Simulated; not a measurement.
# LiPt3, a composed functional: a self-consistent calculation at fixed positions

Program: an electronic-structure code (development build), plane waves with its own PAW datasets. The cell is a known structure type with other elements put in, then strained and with its atoms displaced. It was generated, and needn't be a real material.

## Input

Lengths are in Å, energies in eV and positions fractional. Keys for the starting density, mixing and convergence are left out.

```yaml
crystal:
  lattice:
    - [3.81832, -0.084484, -0.033217]
    - [-0.084484, 3.66338, -0.040602]
    - [-0.031847, -0.038928, 3.700442]
  atoms:
    - { symbol: Li, position: [0.069082, 0.995455, 0.058646] }
    - { symbol: Pt, position: [0.575952, 0.556652, 0.056795] }
    - { symbol: Pt, position: [0.968649, 0.4596, 0.563868] }
    - { symbol: Pt, position: [0.501837, 0.067279, 0.528466] }
kpoints:
  mp_grid: { grid: [3, 3, 3], shift: [0, 0, 0] }
magnetization:
  spin_polarized: false
scf:
  occupations: { method: fermi_dirac }
hamiltonian:
  pseudopotentials: { kind: paw }
  xc: { exchange: pbesol, correlation: pbesol, exx: { coeff: 0.206 } }
basis:
  ecutwfc: 420
```

## Result

The hybrid ran on the mesh above. Its free energy and density were then corrected to a 5×5×5 mesh, by adding the change that a PBEsol run showed between the two meshes.

- Free energy: -37448.0258 eV per cell, -9362.0065 eV per atom (its zero depends on the PAW datasets)
- Valence electrons: 57
- k-points at the start of the run: 14
- Spin: not polarised

Electrons near each atom are the smooth valence density's integral over a sphere (radii in Å: Li 1.40, Pt 1.40). The spheres may overlap, only waves up to 11 Å⁻¹ are summed, and the values aren't ionic charges.

| Atom | Electrons |
|---|---|
| Li 1 | 3.71 |
| Pt 2 | 17.50 |
| Pt 3 | 17.65 |
| Pt 4 | 17.60 |

Long-wave Fourier components of the smooth valence density, as its integral over the cell times exp(-iG·r), in electrons:

| h k l | d, Å | Re | Im |
|---|---|---|---|
| 1 0 0 | 3.815 | -9.84 | 7.74 |
| 0 0 1 | 3.699 | -10.3 | 2.01 |
| 0 1 0 | 3.660 | -10.4 | -3.89 |
| 1 -1 0 | 2.703 | -7.40 | -5.37 |
| 1 0 -1 | 2.680 | -6.30 | -2.82 |
| 1 0 1 | 2.632 | -5.14 | 5.86 |
| 0 1 -1 | 2.631 | -9.54 | 8.75 |
| 1 1 0 | 2.583 | -8.95 | -7.68 |
| 0 1 1 | 2.573 | -3.83 | 9.36 |
| 1 -1 1 | 2.186 | 21.4 | -6.12 |
| 1 -1 -1 | 2.179 | 21.7 | 8.11 |
| 1 1 -1 | 2.146 | 19.5 | 0.23 |
| 1 1 1 | 2.091 | 16.1 | -11.0 |
| 2 0 0 | 1.907 | 15.5 | -3.69 |

This state isn't known to be the ground state.
